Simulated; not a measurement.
# InKRb2Cl6, r2SCAN: a self-consistent calculation at fixed positions

Program: an electronic-structure code (development build), plane waves with its own PAW datasets. The cell is disordered. It was generated, and needn't be a real material.

## Input

Lengths are in Å, energies in eV and positions fractional. Keys for the starting density, mixing and convergence are left out.

```yaml
crystal:
  lattice:
    - [7.440813, -0.168889, 0.430804]
    - [0.366886, 5.779902, 0.832482]
    - [0.293424, 0.652492, 7.04205]
  atoms:
    - { symbol: In, position: [0.025358, 0.238454, 0.528093] }
    - { symbol: K, position: [0.393929, 0.309638, 0.150775] }
    - { symbol: Rb, position: [0.905116, 0.584898, 0.865965] }
    - { symbol: Rb, position: [0.791145, 0.873231, 0.319246] }
    - { symbol: Cl, position: [0.380983, 0.735257, 0.502506] }
    - { symbol: Cl, position: [0.706235, 0.097994, 0.866637] }
    - { symbol: Cl, position: [0.080284, 0.059853, 0.922956] }
    - { symbol: Cl, position: [0.227445, 0.800187, 0.196292] }
    - { symbol: Cl, position: [0.299955, 0.347115, 0.720398] }
    - { symbol: Cl, position: [0.615125, 0.375285, 0.561698] }
kpoints:
  mp_grid: { grid: [3, 3, 3], shift: [0.0, 0.5, 0.0] }
magnetization:
  spin_polarized: false
scf:
  occupations: { method: cold, width: 0.0687 }
  lower_state_search: "off"
hamiltonian:
  pseudopotentials: { kind: paw }
  xc: r2scan
basis:
  ecutwfc: 500
```

## Result

- Free energy: -20218.9093 eV per cell, -2021.8909 eV per atom (its zero depends on the PAW datasets)
- Energy extrapolated to zero smearing: -20218.9123 eV per cell
- Valence electrons: 82
- k-points at the start of the run: 14
- Spin: not polarised

Electrons near each atom are the smooth valence density's integral over a sphere (radii in Å: In 1.40, K 1.40, Rb 1.40, Cl 1.28). The spheres may overlap, only waves up to 11 Å⁻¹ are summed, and the values aren't ionic charges.

| Atom | Electrons |
|---|---|
| In 1 | 11.28 |
| K 2 | 7.81 |
| Rb 3 | 7.46 |
| Rb 4 | 7.47 |
| Cl 5 | 6.18 |
| Cl 6 | 6.25 |
| Cl 7 | 6.25 |
| Cl 8 | 6.20 |
| Cl 9 | 6.22 |
| Cl 10 | 6.25 |

Long-wave Fourier components of the smooth valence density, as its integral over the cell times exp(-iG·r), in electrons:

| h k l | d, Å | Re | Im |
|---|---|---|---|
| 1 0 0 | 7.418 | 6.75 | -4.41 |
| 0 0 1 | 6.853 | -6.30 | 4.78 |
| 0 1 0 | 5.685 | 1.27 | -12.2 |
| 1 0 1 | 5.270 | -2.85 | 5.41 |
| 0 1 1 | 4.979 | 17.6 | -3.07 |
| 1 0 -1 | 4.827 | 5.72 | -6.00 |
| 1 1 0 | 4.571 | 4.40 | 2.34 |
| 1 -1 0 | 4.455 | 8.89 | 4.62 |
| 1 1 1 | 4.312 | -0.22 | 9.41 |
| 1 -1 -1 | 3.977 | 0.94 | -11.5 |
| 0 1 -1 | 3.949 | -6.05 | 8.46 |
| 2 0 0 | 3.709 | -1.46 | 5.54 |
| 1 -1 1 | 3.533 | -1.82 | -14.9 |
| 1 1 -1 | 3.440 | -8.81 | 13.9 |

This state isn't known to be the ground state.
